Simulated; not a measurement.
# S4SbCu3, r2SCANh: a self-consistent calculation at fixed positions

Program: an electronic-structure code (development build), plane waves with its own PAW datasets. The cell is strained, with displaced atoms. It was generated, and needn't be a real material.

## Input

Lengths are in Å, energies in eV and positions fractional. Keys for the starting density, mixing and convergence are left out.

```yaml
crystal:
  lattice:
    - [0.03957, 5.375185, 0.145834]
    - [5.251494, 0.03957, -0.017536]
    - [2.663038, 2.561799, -5.354152]
  atoms:
    - { symbol: S, position: [0.618646, 0.609724, 0.257316] }
    - { symbol: S, position: [0.386691, 0.860382, 0.741598] }
    - { symbol: S, position: [0.119804, 0.119461, 0.263896] }
    - { symbol: S, position: [0.864671, 0.381698, 0.744991] }
    - { symbol: Sb, position: [0.999724, 0.997623, 0.009052] }
    - { symbol: Cu, position: [0.25306, 0.750108, 0.50125] }
    - { symbol: Cu, position: [0.74828, 0.255366, 0.500504] }
    - { symbol: Cu, position: [0.500939, 0.503525, 0.008487] }
kpoints:
  mp_grid: { grid: [2, 2, 2], shift: [0, 0, 0] }
magnetization:
  spin_polarized: false
scf:
  occupations: { method: gaussian, width: 0.186 }
hamiltonian:
  pseudopotentials: { kind: paw }
  xc: r2scanh
basis:
  ecutwfc: 500
```

## Result

The hybrid ran on the mesh above. Its free energy and density were then corrected to a 4×4×4 mesh, by adding the change that an r2SCAN run showed between the two meshes.

- Free energy: -30015.2994 eV per cell, -3751.9124 eV per atom (its zero depends on the PAW datasets)
- Valence electrons: 96
- k-points at the start of the run: 8
- Spin: not polarised

Electrons near each atom are the smooth valence density's integral over a sphere (radii in Å: S 1.32, Sb 1.40, Cu 1.40). The spheres may overlap, only waves up to 11 Å⁻¹ are summed, and the values aren't ionic charges.

| Atom | Electrons |
|---|---|
| S 1 | 5.54 |
| S 2 | 5.47 |
| S 3 | 5.54 |
| S 4 | 5.49 |
| Sb 5 | 13.27 |
| Cu 6 | 18.87 |
| Cu 7 | 18.90 |
| Cu 8 | 18.86 |

Long-wave Fourier components of the smooth valence density, as the integral over the cell of the density times exp(-iG·r), in electrons:

| h k l | d, Å | Re | Im |
|---|---|---|---|
| 0 0 1 | 5.412 | -6.16 | -1.39 |
| 1 0 0 | 4.917 | -6.26 | 0.54 |
| 0 1 1 | 4.738 | -5.58 | 0.60 |
| 0 1 0 | 4.711 | -6.50 | 0.76 |
| 1 0 1 | 4.710 | -5.23 | 0.15 |
| 1 1 1 | 3.783 | -5.84 | -0.66 |
| 1 -1 0 | 3.726 | -5.73 | -0.29 |
| 1 1 0 | 3.150 | 54.5 | -12.3 |
| 1 -1 -1 | 3.132 | 53.8 | 13.2 |
| 1 0 -1 | 3.073 | -5.34 | 0.18 |
| 1 1 2 | 3.054 | 52.4 | 6.93 |
| 1 -1 1 | 3.010 | 52.2 | -11.4 |
| 0 1 2 | 2.984 | -5.63 | 0.98 |
| 0 1 -1 | 2.964 | -5.20 | 0.34 |

This state isn't known to be the ground state.
